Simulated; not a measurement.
# P2Au2Na4, PBE: a self-consistent calculation at fixed positions

Program: an electronic-structure code (development build), plane waves with its own PAW datasets. The cell is a known structure type with other elements put in, at an estimated volume. It was generated, and needn't be a real material.

## Input

Lengths are in Å, energies in eV and positions fractional. Keys for the starting density, mixing and convergence are left out.

```yaml
crystal:
  lattice:
    - [4.511145, 3.676396, 0.0]
    - [4.511145, -3.676396, 0.0]
    - [0.0, 0.0, -5.679405]
  atoms:
    - { symbol: P, position: [0.2076, 0.7924, 0.75] }
    - { symbol: P, position: [0.7924, 0.2076, 0.25] }
    - { symbol: Au, position: [0.5, 0.5, 0.0] }
    - { symbol: Au, position: [0.5, 0.5, 0.5] }
    - { symbol: Na, position: [0.6614, 0.9836, 0.75] }
    - { symbol: Na, position: [0.3386, 0.0164, 0.25] }
    - { symbol: Na, position: [0.9836, 0.6614, 0.25] }
    - { symbol: Na, position: [0.0164, 0.3386, 0.75] }
kpoints:
  mp_grid: { grid: [3, 3, 3], shift: [0.0, 0.0, 0.0] }
magnetization:
  spin_polarized: false
scf:
  occupations: { method: methfessel_paxton, width: 0.0563 }
  lower_state_search: "off"
hamiltonian:
  pseudopotentials: { kind: paw }
  xc: pbe
basis:
  ecutwfc: 420
```

## Result

- Free energy: -33759.0934 eV per cell, -4219.8867 eV per atom (its zero depends on the PAW datasets)
- Energy extrapolated to zero smearing: -33759.0934 eV per cell
- Valence electrons: 84
- k-points at the start of the run: 8
- Spin: not polarised

Electrons near each atom are the smooth valence density's integral over a sphere (radii in Å: P 1.39, Au 1.40, Na 1.40). The spheres may overlap, only waves up to 11 Å⁻¹ are summed, and the values aren't ionic charges.

| Atom | Electrons |
|---|---|
| P 1 | 4.33 |
| P 2 | 4.33 |
| Au 3 | 17.83 |
| Au 4 | 17.83 |
| Na 5 | 8.22 |
| Na 6 | 8.22 |
| Na 7 | 8.22 |
| Na 8 | 8.22 |

Long-wave Fourier components of the smooth valence density, as its integral over the cell times exp(-iG·r), in electrons:

| h k l | d, Å | Re | Im |
|---|---|---|---|
| 0 1 0 | 5.700 | -23.4 | 0.00 |
| 1 0 0 | 5.700 | -23.4 | 0.00 |
| 1 1 0 | 4.511 | 18.3 | 0.00 |
| 0 1 1 | 4.023 | 5.30 | 0.00 |
| 0 1 -1 | 4.023 | -5.30 | 0.00 |
| 1 0 1 | 4.023 | -5.30 | 0.00 |
| 1 0 -1 | 4.023 | 5.30 | 0.00 |
| 1 -1 0 | 3.676 | 10.2 | 0.00 |
| 1 -1 1 | 3.086 | -22.1 | 0.00 |
| 1 -1 -1 | 3.086 | 22.1 | 0.00 |
| 0 2 0 | 2.850 | 26.7 | 0.00 |
| 2 0 0 | 2.850 | 26.7 | 0.00 |
| 0 0 2 | 2.840 | -6.77 | 0.00 |
| 1 2 0 | 2.784 | -34.4 | 0.00 |

This state isn't known to be the ground state.
